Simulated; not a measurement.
# N3Ca3B, a composed functional: a self-consistent calculation at fixed positions

Program: an electronic-structure code (development build), plane waves with its own PAW datasets. The cell matches entry 1511018 of the Crystallography Open Database, at 1.003 times its volume per atom.

## Input

Lengths are in Å, energies in eV and positions fractional. Keys for the starting density, mixing and convergence are left out.

```yaml
crystal:
  lattice:
    - [3.552857, 0.0, 0.0]
    - [0.0, 3.552857, 0.0]
    - [0.0, 0.0, 8.2216]
  atoms:
    - { symbol: "N", position: [0.0, 0.0, 0.3354] }
    - { symbol: "N", position: [0.0, 0.0, 0.6646] }
    - { symbol: Ca, position: [0.5, 0.5, 0.2778] }
    - { symbol: Ca, position: [0.5, 0.5, 0.7222] }
    - { symbol: "N", position: [0.5, 0.5, 0.0] }
    - { symbol: Ca, position: [0.0, 0.0, 0.0] }
    - { symbol: B, position: [0.0, 0.0, 0.5] }
kpoints:
  mp_grid: { grid: [3, 3, 1], shift: [0, 0, 0] }
magnetization:
  spin_polarized: false
scf:
  occupations: { method: fermi_dirac }
hamiltonian:
  pseudopotentials: { kind: paw }
  xc:
    exchange: pbe
    correlation: pbe
    exx: { coeff: 0.277, omega: 0.299 }
basis:
  ecutwfc: 420
```

## Result

The hybrid ran on the mesh above. Its free energy and density were then corrected to a 5×5×3 mesh, by adding the change that a PBE run showed between the two meshes.

- Free energy: -6768.0733 eV per cell, -966.8676 eV per atom (its zero depends on the PAW datasets)
- Valence electrons: 48
- k-points at the start of the run: 3
- Spin: not polarised

Electrons near each atom are the smooth valence density's integral over a sphere (radii in Å: N 1.02, Ca 1.40, B 1.15). The spheres may overlap, only waves up to 11 Å⁻¹ are summed, and the values aren't ionic charges.

| Atom | Electrons |
|---|---|
| N 1 | 5.11 |
| N 2 | 5.11 |
| Ca 3 | 8.60 |
| Ca 4 | 8.60 |
| N 5 | 4.80 |
| Ca 6 | 8.55 |
| B 7 | 4.35 |

Long-wave Fourier components of the smooth valence density, as its integral over the cell times exp(-iG·r), in electrons:

| h k l | d, Å | Re | Im |
|---|---|---|---|
| 0 0 1 | 8.222 | 3.35 | 0.00 |
| 0 0 2 | 4.111 | -3.97 | 0.00 |
| 0 1 0 | 3.553 | -0.92 | 0.00 |
| 1 0 0 | 3.553 | -0.92 | 0.00 |
| 0 1 1 | 3.261 | -1.11 | 0.00 |
| 0 1 -1 | 3.261 | -1.11 | 0.00 |
| 1 0 1 | 3.261 | -1.11 | 0.00 |
| 1 0 -1 | 3.261 | -1.11 | 0.00 |
| 0 0 3 | 2.740 | 19.6 | 0.00 |
| 0 1 2 | 2.688 | 9.61 | 0.00 |
| 0 1 -2 | 2.688 | 9.61 | 0.00 |
| 1 0 2 | 2.688 | 9.61 | 0.00 |
| 1 0 -2 | 2.688 | 9.61 | 0.00 |
| 1 1 0 | 2.512 | 24.1 | 0.00 |

This state isn't known to be the ground state.
